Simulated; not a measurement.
# YbCr2Si2, r2SCAN: a self-consistent calculation at fixed positions

Program: an electronic-structure code (development build), plane waves with its own PAW datasets. The cell is a known structure type with other elements put in, at an estimated volume. It was generated, and needn't be a real material.

## Input

Lengths are in Å, energies in eV and positions fractional. Keys for the starting density, mixing and convergence are left out.

```yaml
crystal:
  lattice:
    - [0.0, 4.13183026, 0.0]
    - [4.13183026, 0.0, 0.0]
    - [2.06591462, 2.06591462, -4.70644521]
  atoms:
    - { symbol: Yb, position: [0.0, 0.0, 0.0] }
    - { symbol: Cr, position: [0.75, 0.25, 0.5] }
    - { symbol: Cr, position: [0.25, 0.75, 0.5] }
    - { symbol: Si, position: [0.278, 0.278, 0.444] }
    - { symbol: Si, position: [0.722, 0.722, 0.556] }
kpoints:
  mp_grid: { grid: [5, 5, 4], shift: [0.0, 0.0, 0.5] }
magnetization:
  spin_polarized: false
scf:
  occupations: { method: cold, width: 0.0572 }
  lower_state_search: standard
hamiltonian:
  pseudopotentials: { kind: paw }
  xc: r2scan
basis:
  ecutwfc: 500
```

## Result

- Free energy: -21845.2386 eV per cell, -4369.0477 eV per atom (its zero depends on the PAW datasets)
- Energy extrapolated to zero smearing: -21845.2382 eV per cell
- Valence electrons: 60
- k-points at the start of the run: 30
- Spin: not polarised

Electrons near each atom are the smooth valence density's integral over a sphere (radii in Å: Yb 1.40, Cr 1.40, Si 1.40). The spheres may overlap, only waves up to 11 Å⁻¹ are summed, and the values aren't ionic charges.

| Atom | Electrons |
|---|---|
| Yb 1 | 22.12 |
| Cr 2 | 14.58 |
| Cr 3 | 14.58 |
| Si 4 | 4.80 |
| Si 5 | 4.80 |

Long-wave Fourier components of the smooth valence density, as its integral over the cell times exp(-iG·r), in electrons:

| h k l | d, Å | Re | Im |
|---|---|---|---|
| 0 0 1 | 4.706 | -8.18 | 0.00 |
| 0 1 0 | 3.783 | 17.9 | 0.00 |
| 1 0 0 | 3.783 | 17.9 | 0.00 |
| 1 0 1 | 3.783 | 17.9 | 0.00 |
| 0 1 1 | 3.783 | 17.9 | 0.00 |
| 1 -1 0 | 2.922 | -0.35 | 0.00 |
| 1 1 1 | 2.922 | -0.35 | 0.00 |
| 0 1 2 | 2.499 | 15.0 | 0.00 |
| 0 1 -1 | 2.499 | 15.0 | 0.00 |
| 1 0 2 | 2.499 | 15.0 | 0.00 |
| 1 0 -1 | 2.499 | 15.0 | 0.00 |
| 1 -1 1 | 2.482 | 29.8 | 0.00 |
| 1 -1 -1 | 2.482 | 29.8 | 0.00 |
| 1 1 0 | 2.482 | 29.8 | 0.00 |

This state isn't known to be the ground state.
